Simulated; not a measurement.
# P2Cs2Mn2, PBE: a self-consistent calculation at fixed positions

Program: an electronic-structure code (development build), plane waves with its own PAW datasets. The cell is strained, with displaced atoms. It was generated, and needn't be a real material.

## Input

Lengths are in Å, energies in eV and positions fractional. Keys for the starting density, mixing and convergence are left out.

```yaml
crystal:
  lattice:
    - [4.28619, -0.044943, 0.010901]
    - [-0.044943, 4.338891, 0.029672]
    - [0.022252, 0.060572, 8.816713]
  atoms:
    - { symbol: P, position: [0.005509, 0.440933, 0.156] }
    - { symbol: P, position: [0.517866, 0.983995, 0.879218] }
    - { symbol: Cs, position: [0.022267, 0.476189, 0.644559] }
    - { symbol: Cs, position: [0.520734, 0.023265, 0.29799] }
    - { symbol: Mn, position: [0.022727, 0.93378, 0.007744] }
    - { symbol: Mn, position: [0.458848, 0.530313, 0.034182] }
kpoints:
  mp_grid: { grid: [4, 4, 2], shift: [0.5, 0.5, 0.0] }
magnetization:
  spin_polarized: false
scf:
  occupations: { method: fermi_dirac }
  lower_state_search: "off"
hamiltonian:
  pseudopotentials: { kind: paw }
  xc: pbe
basis:
  ecutwfc: 420
```

## Result

- Free energy: -20649.9942 eV per cell, -3441.6657 eV per atom (its zero depends on the PAW datasets)
- Energy extrapolated to zero smearing: -20649.8297 eV per cell
- Valence electrons: 58
- k-points at the start of the run: 16
- Spin: not polarised

Electrons near each atom are the smooth valence density's integral over a sphere (radii in Å: P 1.39, Cs 1.40, Mn 1.40). The spheres may overlap, only waves up to 11 Å⁻¹ are summed, and the values aren't ionic charges.

| Atom | Electrons |
|---|---|
| P 1 | 4.65 |
| P 2 | 4.50 |
| Cs 3 | 6.69 |
| Cs 4 | 6.77 |
| Mn 5 | 14.44 |
| Mn 6 | 14.53 |

Long-wave Fourier components of the smooth valence density, as the integral over the cell of the density times exp(-iG·r), in electrons:

| h k l | d, Å | Re | Im |
|---|---|---|---|
| 0 0 1 | 8.816 | 27.1 | -5.73 |
| 0 0 2 | 4.408 | 16.9 | -8.14 |
| 0 1 0 | 4.338 | -0.62 | 5.07 |
| 1 0 0 | 4.285 | 0.28 | -4.77 |
| 0 1 1 | 3.914 | 1.00 | 5.62 |
| 0 1 -1 | 3.871 | 1.81 | 8.97 |
| 1 0 1 | 3.862 | -1.30 | 1.06 |
| 1 0 -1 | 3.846 | -1.32 | -9.66 |
| 0 1 2 | 3.113 | -0.63 | 18.8 |
| 1 -1 0 | 3.081 | 8.61 | 1.08 |
| 1 0 2 | 3.081 | -0.11 | -9.34 |
| 0 1 -2 | 3.071 | -1.12 | -4.73 |
| 1 0 -2 | 3.065 | 4.32 | 0.92 |
| 1 1 0 | 3.017 | 11.0 | 3.72 |

This state isn't known to be the ground state. Spin polarisation was switched off, and a magnetic state may lie much lower.
